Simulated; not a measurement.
# Pt2Cu2As2S4P, PBE: a self-consistent calculation at fixed positions

Program: an electronic-structure code (development build), plane waves with its own PAW datasets. The cell is a crystal's, with a point defect. It was generated, and needn't be a real material.

## Input

Lengths are in Å, energies in eV and positions fractional. Keys for the starting density, mixing and convergence are left out.

```yaml
crystal:
  lattice:
    - [-5.996538, 0.179169, -0.052818]
    - [0.0339, 0.058292, 3.737899]
    - [-0.226085, 8.026399, 1.992145]
  atoms:
    - { symbol: Pt, position: [0.773032, 0.874727, 0.348165] }
    - { symbol: Pt, position: [0.273374, 0.267514, 0.628832] }
    - { symbol: Cu, position: [0.756815, 0.548741, 0.906676] }
    - { symbol: Cu, position: [0.21541, 0.536958, 0.100598] }
    - { symbol: As, position: [0.147677, 0.774337, 0.47226] }
    - { symbol: As, position: [0.670977, 0.288926, 0.514007] }
    - { symbol: S, position: [0.361899, 0.617348, 0.814856] }
    - { symbol: S, position: [0.867529, 0.475717, 0.186965] }
    - { symbol: S, position: [0.321236, 0.917956, 0.205723] }
    - { symbol: S, position: [0.832022, 0.187936, 0.758091] }
    - { symbol: P, position: [0.491117, 0.03001, 0.964336] }
kpoints:
  mp_grid: { grid: [3, 5, 3], shift: [0.0, 0.5, 0.0] }
magnetization:
  spin_polarized: false
scf:
  occupations: { method: fermi_dirac }
  lower_state_search: "off"
hamiltonian:
  pseudopotentials: { kind: paw }
  xc: pbe
basis:
  ecutwfc: 420
```

## Result

- Free energy: -52371.0281 eV per cell, -4761.0026 eV per atom (its zero depends on the PAW datasets)
- Energy extrapolated to zero smearing: -52370.9696 eV per cell
- Valence electrons: 133
- k-points at the start of the run: 23
- Spin: not polarised

Electrons near each atom are the smooth valence density's integral over a sphere (radii in Å: Pt 1.40, Cu 1.40, As 1.40, S 1.32, P 1.39). The spheres may overlap, only waves up to 11 Å⁻¹ are summed, and the values aren't ionic charges.

| Atom | Electrons |
|---|---|
| Pt 1 | 17.41 |
| Pt 2 | 17.34 |
| Cu 3 | 18.97 |
| Cu 4 | 19.35 |
| As 5 | 14.51 |
| As 6 | 14.55 |
| S 7 | 5.61 |
| S 8 | 5.69 |
| S 9 | 5.90 |
| S 10 | 5.61 |
| P 11 | 4.86 |

Long-wave Fourier components of the smooth valence density, as its integral over the cell times exp(-iG·r), in electrons:

| h k l | d, Å | Re | Im |
|---|---|---|---|
| 0 0 1 | 7.983 | -8.92 | -2.30 |
| 1 0 0 | 5.987 | 2.76 | 0.98 |
| 1 0 1 | 4.936 | -2.30 | -8.80 |
| 1 0 -1 | 4.656 | 0.07 | 8.92 |
| 0 0 2 | 3.992 | 19.0 | 0.31 |
| 0 1 1 | 3.664 | -6.00 | 2.52 |
| 0 1 0 | 3.612 | -23.0 | 4.82 |
| 1 0 2 | 3.418 | -46.0 | -0.19 |
| 1 0 -2 | 3.232 | 43.5 | -2.04 |
| 1 -1 0 | 3.138 | -5.07 | -7.74 |
| 1 -1 -1 | 3.132 | -17.0 | -0.30 |
| 1 1 1 | 3.118 | 4.99 | -15.3 |
| 0 1 2 | 3.105 | -36.5 | 10.9 |
| 1 1 0 | 3.050 | -1.11 | 15.1 |

This state isn't known to be the ground state.
